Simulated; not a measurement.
# SiNiSb, a composed functional: a self-consistent calculation at fixed positions

Program: an electronic-structure code (development build), plane waves with its own PAW datasets. The cell is a known structure type with other elements put in, then strained and with its atoms displaced. It was generated, and needn't be a real material.

## Input

Lengths are in Å, energies in eV and positions fractional. Keys for the starting density, mixing and convergence are left out.

```yaml
crystal:
  lattice:
    - [-0.016279, 2.816085, 2.847243]
    - [2.896515, -0.126041, 2.957005]
    - [2.819224, 2.848556, -0.04875]
  atoms:
    - { symbol: Si, position: [0.517223, 0.498362, 0.505117], spin: 0.0 }
    - { symbol: Ni, position: [0.261307, 0.242006, 0.24522], spin: 2.0 }
    - { symbol: Sb, position: [0.000991, 0.975595, 0.021329], spin: 0.0 }
kpoints:
  mp_grid: { grid: [6, 5, 5], shift: [0, 0, 0] }
magnetization:
  spin_polarized: true
scf:
  occupations: { method: fermi_dirac }
hamiltonian:
  pseudopotentials: { kind: paw }
  xc:
    exchange: pbe
    correlation: pbe
    exx: { coeff: 0.483, omega: 0.224 }
basis:
  ecutwfc: 420
```

## Result

- Free energy: -12965.4078 eV per cell, -4321.8026 eV per atom (its zero depends on the PAW datasets)
- Energy extrapolated to zero smearing: -12965.3975 eV per cell
- Valence electrons: 37
- k-points at the start of the run: 76
- Spin: collinear
- Total spin moment of the cell: about 0.5 μB

Electrons near each atom are the smooth valence density's integral over a sphere (radii in Å: Si 1.40, Ni 1.38, Sb 1.40). The spheres may overlap, only waves up to 11 Å⁻¹ are summed, and the values aren't ionic charges. The spin moments are the program's own, from other spheres that don't overlap.

| Atom | Electrons | Spin moment, μB |
|---|---|---|
| Si 1 | 3.34 | 0.02 |
| Ni 2 | 18.28 | 0.45 |
| Sb 3 | 13.34 | 0.02 |

Long-wave Fourier components of the smooth valence density, as its integral over the cell times exp(-iG·r), in electrons:

| h k l | d, Å | Re | Im |
|---|---|---|---|
| 0 1 0 | 3.463 | 9.02 | -13.1 |
| 0 0 1 | 3.342 | 8.62 | -15.7 |
| 1 0 0 | 3.295 | 7.20 | -14.3 |
| 1 1 1 | 3.269 | 8.05 | 14.6 |
| 1 1 0 | 2.923 | -4.05 | 1.46 |
| 1 0 1 | 2.891 | -4.07 | -0.78 |
| 0 1 1 | 2.865 | -3.98 | -0.93 |
| 0 1 -1 | 2.113 | 17.1 | 2.00 |
| 1 -1 0 | 2.068 | 16.8 | -2.29 |
| 1 2 1 | 2.066 | 16.9 | 1.66 |
| 1 0 -1 | 2.026 | 16.5 | -0.33 |
| 1 1 2 | 2.003 | 16.3 | -0.28 |
| 2 1 1 | 2.002 | 16.3 | -0.60 |
| 1 2 0 | 1.800 | 4.75 | 11.0 |

This state isn't known to be the ground state.
